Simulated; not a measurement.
# CeN, LDA with spin-orbit coupling: a self-consistent calculation at fixed positions

Program: an electronic-structure code (development build), plane waves with its own PAW datasets. The cell is a known structure type with other elements put in, at an estimated volume. It was generated, and needn't be a real material.

## Input

Lengths are in Å, energies in eV and positions fractional. Keys for the starting density, mixing and convergence are left out.

```yaml
crystal:
  lattice:
    - [0.0, 2.570917, 2.570917]
    - [2.570917, 0.0, 2.570917]
    - [2.570917, 2.570917, 0.0]
  atoms:
    - { symbol: Ce, position: [0.0, 0.0, 0.0], spin: 1, spin_axis: [-0.69193, 0.72, 0.05323] }
    - { symbol: "N", position: [0.5, 0.5, 0.5] }
kpoints:
  mp_grid: { grid: [6, 6, 6], shift: [0.0, 0.0, 0.0] }
magnetization:
  noncollinear: true
  spin_orbit: true
scf:
  occupations: { method: fermi_dirac }
hamiltonian:
  pseudopotentials: { kind: paw_fr }
  xc: lda
basis:
  ecutwfc: 420
```

## Result

- Free energy: -6780.2262 eV per cell, -3390.1131 eV per atom (its zero depends on the PAW datasets)
- Energy extrapolated to zero smearing: -6780.1679 eV per cell
- Valence electrons: 17
- k-points at the start of the run: 112
- Spin: spinor wavefunctions, with every site's spin moment under 0.01 μB

Electrons near each atom are the smooth valence density's integral over a sphere (radii in Å: Ce 1.40, N 1.02). The spheres may overlap, only waves up to 11 Å⁻¹ are summed, and the values aren't ionic charges.

| Atom | Electrons |
|---|---|
| Ce 1 | 9.37 |
| N 2 | 4.72 |

Long-wave Fourier components of the smooth valence density, as its integral over the cell times exp(-iG·r), in electrons:

| h k l | d, Å | Re | Im |
|---|---|---|---|
| 0 0 1 | 2.969 | 1.05 | 0.00 |
| 0 1 0 | 2.969 | 1.05 | 0.00 |
| 1 0 0 | 2.969 | 1.05 | 0.00 |
| 1 1 1 | 2.969 | 1.05 | 0.00 |
| 0 1 1 | 2.571 | 6.32 | 0.00 |
| 1 0 1 | 2.571 | 6.32 | 0.00 |
| 1 1 0 | 2.571 | 6.32 | 0.00 |
| 0 1 -1 | 1.818 | 2.48 | 0.00 |
| 1 0 -1 | 1.818 | 2.48 | 0.00 |
| 1 1 2 | 1.818 | 2.48 | 0.00 |
| 1 2 1 | 1.818 | 2.48 | 0.00 |
| 1 -1 0 | 1.818 | 2.48 | 0.00 |
| 2 1 1 | 1.818 | 2.48 | 0.00 |
| 0 1 2 | 1.550 | -1.09 | 0.00 |

This state isn't known to be the ground state. An open f shell has many self-consistent states, and a run often ends in a higher one.
